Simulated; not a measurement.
# CdCl2, a composed functional: a self-consistent calculation at fixed positions

Program: an electronic-structure code (development build), plane waves with its own PAW datasets. The cell is strained, with displaced atoms. It was generated, and needn't be a real material.

## Input

Lengths are in Å, energies in eV and positions fractional. Keys for the starting density, mixing and convergence are left out.

```yaml
crystal:
  lattice:
    - [1.194195, -3.718686, 8.0e-05]
    - [0.029364, 2.065607, -3.319736]
    - [6.343702, 0.032803, -0.035534]
  atoms:
    - { symbol: Cd, position: [0.012223, 0.999201, 0.00059] }
    - { symbol: Cl, position: [0.493691, 0.747695, 0.749894] }
    - { symbol: Cl, position: [0.525654, 0.278269, 0.247916] }
kpoints:
  mp_grid: { grid: [6, 5, 3], shift: [0.5, 0.0, 0.5] }
magnetization:
  spin_polarized: false
scf:
  occupations: { method: fermi_dirac }
  lower_state_search: "off"
hamiltonian:
  pseudopotentials: { kind: paw }
  xc: { exchange: pbe, correlation: lyp }
basis:
  ecutwfc: 420
```

## Result

- Free energy: -10416.1561 eV per cell, -3472.0520 eV per atom (its zero depends on the PAW datasets)
- Energy extrapolated to zero smearing: -10416.1561 eV per cell
- Valence electrons: 34
- k-points at the start of the run: 45
- Spin: not polarised

Electrons near each atom are the smooth valence density's integral over a sphere (radii in Å: Cd 1.40, Cl 1.28). The spheres may overlap, only waves up to 11 Å⁻¹ are summed, and the values aren't ionic charges.

| Atom | Electrons |
|---|---|
| Cd 1 | 18.54 |
| Cl 2 | 6.18 |
| Cl 3 | 6.19 |

Long-wave Fourier components of the smooth valence density, as its integral over the cell times exp(-iG·r), in electrons:

| h k l | d, Å | Re | Im |
|---|---|---|---|
| 0 0 1 | 5.927 | 17.7 | -0.06 |
| 1 -1 0 | 3.333 | 14.2 | -1.17 |
| 1 0 1 | 3.322 | 14.9 | -1.19 |
| 0 1 0 | 3.316 | 13.5 | 0.14 |
| 0 1 1 | 3.178 | 6.35 | 0.59 |
| 1 0 0 | 3.159 | 6.35 | -0.61 |
| 1 -1 1 | 3.149 | 6.28 | -1.40 |
| 0 0 2 | 2.963 | 6.49 | -0.20 |
| 1 -1 -1 | 2.711 | 18.5 | -0.89 |
| 1 0 2 | 2.692 | 18.3 | -1.33 |
| 0 1 -1 | 2.674 | 18.2 | -0.40 |
| 0 1 2 | 2.469 | 11.9 | -0.05 |
| 1 0 -1 | 2.449 | 10.9 | -0.80 |
| 1 -1 2 | 2.436 | 11.3 | -1.03 |

This state isn't known to be the ground state.
